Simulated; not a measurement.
# Sr2S2Pt6, a composed functional: a self-consistent calculation at fixed positions

Program: an electronic-structure code (development build), plane waves with its own PAW datasets. The cell is a known structure type with other elements put in, at an estimated volume. It was generated, and needn't be a real material.

## Input

Lengths are in Å, energies in eV and positions fractional. Keys for the starting density, mixing and convergence are left out.

```yaml
crystal:
  lattice:
    - [7.209677, 0.0, 0.0]
    - [0.0, 6.007771, 0.0]
    - [-1.463443, 0.0, 4.66442]
  atoms:
    - { symbol: Sr, position: [0.7016, 0.25, 0.3473] }
    - { symbol: Sr, position: [0.2984, 0.75, 0.6527] }
    - { symbol: S, position: [0.1566, 0.25, 0.0639] }
    - { symbol: S, position: [0.8434, 0.75, 0.9361] }
    - { symbol: Pt, position: [0.1081, 0.25, 0.6735] }
    - { symbol: Pt, position: [0.8919, 0.75, 0.3265] }
    - { symbol: Pt, position: [0.3287, 0.4855, 0.1743] }
    - { symbol: Pt, position: [0.6713, 0.9855, 0.8257] }
    - { symbol: Pt, position: [0.6713, 0.5145, 0.8257] }
    - { symbol: Pt, position: [0.3287, 0.0145, 0.1743] }
kpoints:
  mp_grid: { grid: [2, 2, 2], shift: [0, 0, 0] }
magnetization:
  spin_polarized: false
scf:
  occupations: { method: fermi_dirac }
hamiltonian:
  pseudopotentials: { kind: paw }
  xc: { preset: r2scan0, exx: 0.245 }
basis:
  ecutwfc: 500
```

## Result

The hybrid ran on the mesh above. Its free energy and density were then corrected to a 3×3×4 mesh, by adding the change that an r2SCAN run showed between the two meshes.

- Free energy: -84111.8388 eV per cell, -8411.1839 eV per atom (its zero depends on the PAW datasets)
- Valence electrons: 140
- k-points at the start of the run: 8
- Spin: not polarised

Electrons near each atom are the smooth valence density's integral over a sphere (radii in Å: Sr 1.40, S 1.32, Pt 1.40). The spheres may overlap, only waves up to 11 Å⁻¹ are summed, and the values aren't ionic charges.

| Atom | Electrons |
|---|---|
| Sr 1 | 8.25 |
| Sr 2 | 8.25 |
| S 3 | 8.69 |
| S 4 | 8.69 |
| Pt 5 | 17.62 |
| Pt 6 | 17.62 |
| Pt 7 | 17.67 |
| Pt 8 | 17.67 |
| Pt 9 | 17.67 |
| Pt 10 | 17.67 |

Long-wave Fourier components of the smooth valence density, as its integral over the cell times exp(-iG·r), in electrons:

| h k l | d, Å | Re | Im |
|---|---|---|---|
| 1 0 0 | 6.879 | -4.88 | 0.00 |
| 0 0 1 | 4.664 | 13.1 | 0.00 |
| 1 0 -1 | 4.544 | 4.82 | 0.00 |
| 1 1 0 | 4.525 | -16.4 | 0.00 |
| 1 -1 0 | 4.525 | 16.4 | 0.00 |
| 0 1 1 | 3.684 | 6.50 | 0.00 |
| 0 1 -1 | 3.684 | -6.50 | 0.00 |
| 1 1 -1 | 3.624 | -26.9 | 0.00 |
| 1 -1 -1 | 3.624 | 26.9 | 0.00 |
| 2 0 0 | 3.439 | -33.1 | 0.00 |
| 1 0 1 | 3.415 | -32.2 | 0.00 |
| 2 0 -1 | 3.276 | -59.8 | 0.00 |
| 0 2 0 | 3.004 | 6.86 | 0.00 |
| 2 1 0 | 2.985 | -27.5 | 0.00 |

This state isn't known to be the ground state.
